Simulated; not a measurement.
# BeNi, PBE: a self-consistent calculation at fixed positions

Program: an electronic-structure code (development build), plane waves with its own PAW datasets. The cell is a known structure type with other elements put in, then strained and with its atoms displaced. It was generated, and needn't be a real material.

## Input

Lengths are in Å, energies in eV and positions fractional. Keys for the starting density, mixing and convergence are left out.

```yaml
crystal:
  lattice:
    - [2.536587, 0.073151, -0.065248]
    - [0.073151, 2.689798, -0.011372]
    - [-0.065248, -0.011372, 2.591616]
  atoms:
    - { symbol: Be, position: [0.953715, 0.987564, 0.951674] }
    - { symbol: Ni, position: [0.495605, 0.462069, 0.447569] }
kpoints:
  mp_grid: { grid: [7, 7, 7], shift: [0.0, 0.0, 0.0] }
magnetization:
  spin_polarized: false
scf:
  occupations: { method: fermi_dirac }
  lower_state_search: "off"
hamiltonian:
  pseudopotentials: { kind: paw }
  xc: pbe
basis:
  ecutwfc: 420
```

## Result

- Free energy: -5933.3212 eV per cell, -2966.6606 eV per atom (its zero depends on the PAW datasets)
- Energy extrapolated to zero smearing: -5933.3097 eV per cell
- Valence electrons: 20
- k-points at the start of the run: 172
- Spin: not polarised

Electrons near each atom are the smooth valence density's integral over a sphere (radii in Å: Be 1.31, Ni 1.38). The spheres may overlap, only waves up to 11 Å⁻¹ are summed, and the values aren't ionic charges.

| Atom | Electrons |
|---|---|
| Be 1 | 2.57 |
| Ni 2 | 18.20 |

Long-wave Fourier components of the smooth valence density, as its integral over the cell times exp(-iG·r), in electrons:

| h k l | d, Å | Re | Im |
|---|---|---|---|
| 0 1 0 | 2.687 | -12.0 | -3.02 |
| 0 0 1 | 2.589 | -11.5 | -3.95 |
| 1 0 0 | 2.531 | -12.1 | -0.21 |
| 1 1 0 | 1.896 | 9.62 | 2.63 |
| 0 1 -1 | 1.870 | 9.79 | -0.90 |
| 0 1 1 | 1.858 | 8.24 | 5.25 |
| 1 0 -1 | 1.857 | 9.34 | -2.90 |
| 1 -1 0 | 1.793 | 9.20 | -1.97 |
| 1 0 1 | 1.766 | 8.70 | 3.24 |
| 1 1 -1 | 1.561 | -8.23 | 0.52 |
| 1 1 1 | 1.500 | -6.51 | -4.42 |
| 1 -1 -1 | 1.496 | -6.75 | 4.01 |
| 1 -1 1 | 1.453 | -7.51 | -0.93 |
| 0 2 0 | 1.343 | 5.91 | 3.07 |

This state isn't known to be the ground state.
